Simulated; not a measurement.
# Ni4Pr2, PBE: a self-consistent calculation at fixed positions

Program: an electronic-structure code (development build), plane waves with its own PAW datasets. The cell is a known structure type with other elements put in, at an estimated volume. It was generated, and needn't be a real material.

## Input

Lengths are in Å, energies in eV and positions fractional. Keys for the starting density, mixing and convergence are left out.

```yaml
crystal:
  lattice:
    - [0.0, 3.662386, 3.662386]
    - [3.662386, 0.0, 3.662386]
    - [3.662386, 3.662386, 0.0]
  atoms:
    - { symbol: Ni, position: [0.625, 0.625, 0.625] }
    - { symbol: Ni, position: [0.125, 0.625, 0.625] }
    - { symbol: Ni, position: [0.625, 0.625, 0.125] }
    - { symbol: Ni, position: [0.625, 0.125, 0.625] }
    - { symbol: Pr, position: [0.0, 0.0, 0.0] }
    - { symbol: Pr, position: [0.25, 0.25, 0.25] }
kpoints:
  mp_grid: { grid: [4, 4, 4], shift: [0.0, 0.0, 0.0] }
magnetization:
  spin_polarized: false
scf:
  occupations: { method: fermi_dirac, width: 0.1019 }
  lower_state_search: "off"
hamiltonian:
  pseudopotentials: { kind: paw }
  xc: pbe
basis:
  ecutwfc: 420
```

## Result

- Free energy: -37229.5922 eV per cell, -6204.9320 eV per atom (its zero depends on the PAW datasets)
- Energy extrapolated to zero smearing: -37229.1930 eV per cell
- Valence electrons: 98
- k-points at the start of the run: 8
- Spin: not polarised

Electrons near each atom are the smooth valence density's integral over a sphere (radii in Å: Ni 1.38, Pr 1.40). The spheres may overlap, only waves up to 11 Å⁻¹ are summed, and the values aren't ionic charges.

| Atom | Electrons |
|---|---|
| Ni 1 | 17.66 |
| Ni 2 | 17.66 |
| Ni 3 | 17.66 |
| Ni 4 | 17.66 |
| Pr 5 | 10.62 |
| Pr 6 | 10.62 |

Long-wave Fourier components of the smooth valence density, as its integral over the cell times exp(-iG·r), in electrons:

| h k l | d, Å | Re | Im |
|---|---|---|---|
| 0 0 1 | 4.229 | -13.7 | 13.7 |
| 0 1 0 | 4.229 | -13.7 | 13.7 |
| 1 0 0 | 4.229 | -13.7 | 13.7 |
| 1 1 1 | 4.229 | -13.7 | -13.7 |
| 0 1 -1 | 2.590 | 8.72 | 0.00 |
| 1 0 -1 | 2.590 | 8.72 | 0.00 |
| 1 1 2 | 2.590 | 8.72 | 0.00 |
| 1 2 1 | 2.590 | 8.72 | 0.00 |
| 1 -1 0 | 2.590 | 8.72 | 0.00 |
| 2 1 1 | 2.590 | 8.72 | 0.00 |
| 0 1 2 | 2.208 | 19.1 | 19.1 |
| 0 2 1 | 2.208 | 19.1 | 19.1 |
| 1 0 2 | 2.208 | 19.1 | 19.1 |
| 1 1 -1 | 2.208 | 19.1 | -19.1 |

This state isn't known to be the ground state.
